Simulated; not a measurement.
# Cd2Ti2O6, a composed functional: a self-consistent calculation at fixed positions

Program: an electronic-structure code (development build), plane waves with its own PAW datasets. The cell matches entry 1010027 of the Crystallography Open Database, at 1.037 times its volume per atom.

## Input

Lengths are in Å, energies in eV and positions fractional. Keys for the starting density, mixing and convergence are left out.

```yaml
crystal:
  lattice:
    - [5.89173918, 0.0, 0.0]
    - [3.49627141, 4.7422224, 0.0]
    - [3.49627141, 1.76609437, 4.40108867]
  atoms:
    - { symbol: Cd, position: [0.342, 0.342, 0.342] }
    - { symbol: Cd, position: [0.658, 0.658, 0.658] }
    - { symbol: Ti, position: [0.156, 0.156, 0.156] }
    - { symbol: Ti, position: [0.844, 0.844, 0.844] }
    - { symbol: O, position: [0.54, 0.97, 0.26] }
    - { symbol: O, position: [0.26, 0.54, 0.97] }
    - { symbol: O, position: [0.97, 0.26, 0.54] }
    - { symbol: O, position: [0.46, 0.03, 0.74] }
    - { symbol: O, position: [0.74, 0.46, 0.03] }
    - { symbol: O, position: [0.03, 0.74, 0.46] }
kpoints:
  mp_grid: { grid: [4, 4, 4], shift: [0.0, 0.0, 0.0] }
magnetization:
  spin_polarized: false
scf:
  occupations: { method: fermi_dirac }
  lower_state_search: "off"
hamiltonian:
  pseudopotentials: { kind: paw }
  xc: { exchange: { rpbe: 0.58, b88: 0.42 }, correlation: lyp }
basis:
  ecutwfc: 420
```

## Result

- Free energy: -24956.0897 eV per cell, -2495.6090 eV per atom (its zero depends on the PAW datasets)
- Energy extrapolated to zero smearing: -24956.0811 eV per cell
- Valence electrons: 100
- k-points at the start of the run: 14
- Spin: not polarised

Electrons near each atom are the smooth valence density's integral over a sphere (radii in Å: Cd 1.40, Ti 1.40, O 0.95). The spheres may overlap, only waves up to 11 Å⁻¹ are summed, and the values aren't ionic charges.

| Atom | Electrons |
|---|---|
| Cd 1 | 19.52 |
| Cd 2 | 19.52 |
| Ti 3 | 10.76 |
| Ti 4 | 10.76 |
| O 5 | 5.70 |
| O 6 | 5.70 |
| O 7 | 5.70 |
| O 8 | 5.70 |
| O 9 | 5.70 |
| O 10 | 5.70 |

Long-wave Fourier components of the smooth valence density, as its integral over the cell times exp(-iG·r), in electrons:

| h k l | d, Å | Re | Im |
|---|---|---|---|
| 1 1 1 | 5.030 | 18.9 | 0.00 |
| 0 0 1 | 4.401 | -8.29 | 0.00 |
| 0 1 0 | 4.401 | -8.29 | 0.00 |
| 1 0 0 | 4.401 | -8.29 | 0.00 |
| 0 1 1 | 3.928 | -24.7 | 0.00 |
| 1 0 1 | 3.928 | -24.7 | 0.00 |
| 1 1 0 | 3.928 | -24.7 | 0.00 |
| 1 1 2 | 2.917 | -22.8 | 0.00 |
| 1 2 1 | 2.917 | -22.8 | 0.00 |
| 2 1 1 | 2.917 | -22.8 | 0.00 |
| 0 1 -1 | 2.656 | 26.6 | 0.00 |
| 1 0 -1 | 2.656 | 26.6 | 0.00 |
| 1 -1 0 | 2.656 | 26.6 | 0.00 |
| 1 2 2 | 2.524 | -4.19 | 0.00 |

This state isn't known to be the ground state.
